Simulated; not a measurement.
# F3RbHoBa2Co2S4, PBE: a self-consistent calculation at fixed positions

Program: an electronic-structure code (development build), plane waves with its own PAW datasets. The cell is a stack of two films. It was generated, and needn't be a real material.

## Input

Lengths are in Å, energies in eV and positions fractional. Keys for the starting density, mixing and convergence are left out.

```yaml
crystal:
  lattice:
    - [4.630543, -0.002909, 4.0e-06]
    - [-0.002909, 4.627207, -0.00103]
    - [1.4e-05, -0.003185, 14.315516]
  atoms:
    - { symbol: F, position: [0.50963, 0.499493, 0.080114] }
    - { symbol: F, position: [0.0242, 0.988615, 0.071282] }
    - { symbol: F, position: [0.011406, 0.489878, 0.231418] }
    - { symbol: Rb, position: [0.49169, 0.005249, 0.23598] }
    - { symbol: Ho, position: [0.011026, 0.485551, 0.079123] }
    - { symbol: Ba, position: [0.730687, 0.554563, 0.442201] }
    - { symbol: Ba, position: [0.224814, 0.06668, 0.84183] }
    - { symbol: Co, position: [0.737619, 0.564071, 0.703593] }
    - { symbol: Co, position: [0.233325, 0.059515, 0.582605] }
    - { symbol: S, position: [0.726889, 0.556404, 0.871762] }
    - { symbol: S, position: [0.235751, 0.047081, 0.413111] }
    - { symbol: S, position: [0.227588, 0.572989, 0.642679] }
    - { symbol: S, position: [0.739372, 0.057379, 0.639403] }
kpoints:
  mp_grid: { grid: [4, 4, 2], shift: [0.5, 0.5, 0.5] }
magnetization:
  spin_polarized: false
scf:
  occupations: { method: fermi_dirac }
  lower_state_search: "off"
hamiltonian:
  pseudopotentials: { kind: paw }
  xc: pbe
total_charge: 1
basis:
  ecutwfc: 420
```

## Result

- Free energy: -42791.9405 eV per cell, -3291.6877 eV per atom (its zero depends on the PAW datasets)
- Energy extrapolated to zero smearing: -42791.3992 eV per cell
- Valence electrons: 128
- k-points at the start of the run: 16
- Spin: not polarised

Electrons near each atom are the smooth valence density's integral over a sphere (radii in Å: F 0.96, Rb 1.40, Ho 1.40, Ba 1.40, Co 1.39, S 1.32). The spheres may overlap, only waves up to 11 Å⁻¹ are summed, and the values aren't ionic charges.

| Atom | Electrons |
|---|---|
| F 1 | 6.69 |
| F 2 | 6.69 |
| F 3 | 6.67 |
| Rb 4 | 7.47 |
| Ho 5 | 18.84 |
| Ba 6 | 7.29 |
| Ba 7 | 7.28 |
| Co 8 | 16.35 |
| Co 9 | 16.38 |
| S 10 | 5.23 |
| S 11 | 5.27 |
| S 12 | 5.23 |
| S 13 | 5.23 |

Long-wave Fourier components of the smooth valence density, as its integral over the cell times exp(-iG·r), in electrons:

| h k l | d, Å | Re | Im |
|---|---|---|---|
| 0 0 1 | 14.316 | 0.59 | 7.45 |
| 0 0 2 | 7.158 | 1.76 | -40.0 |
| 0 0 3 | 4.772 | 6.13 | -14.2 |
| 1 0 0 | 4.630 | 17.6 | -2.47 |
| 0 1 0 | 4.627 | -16.7 | -1.09 |
| 1 0 1 | 4.406 | 7.13 | -2.65 |
| 1 0 -1 | 4.406 | 20.7 | 12.6 |
| 0 1 -1 | 4.404 | -17.6 | -2.92 |
| 0 1 1 | 4.402 | -24.3 | 4.58 |
| 1 0 2 | 3.888 | 4.43 | -28.8 |
| 1 0 -2 | 3.888 | 14.2 | -1.02 |
| 0 1 -2 | 3.887 | 8.23 | -16.1 |
| 0 1 2 | 3.885 | 4.97 | 4.69 |
| 0 0 4 | 3.579 | -15.2 | -13.6 |

This state isn't known to be the ground state.
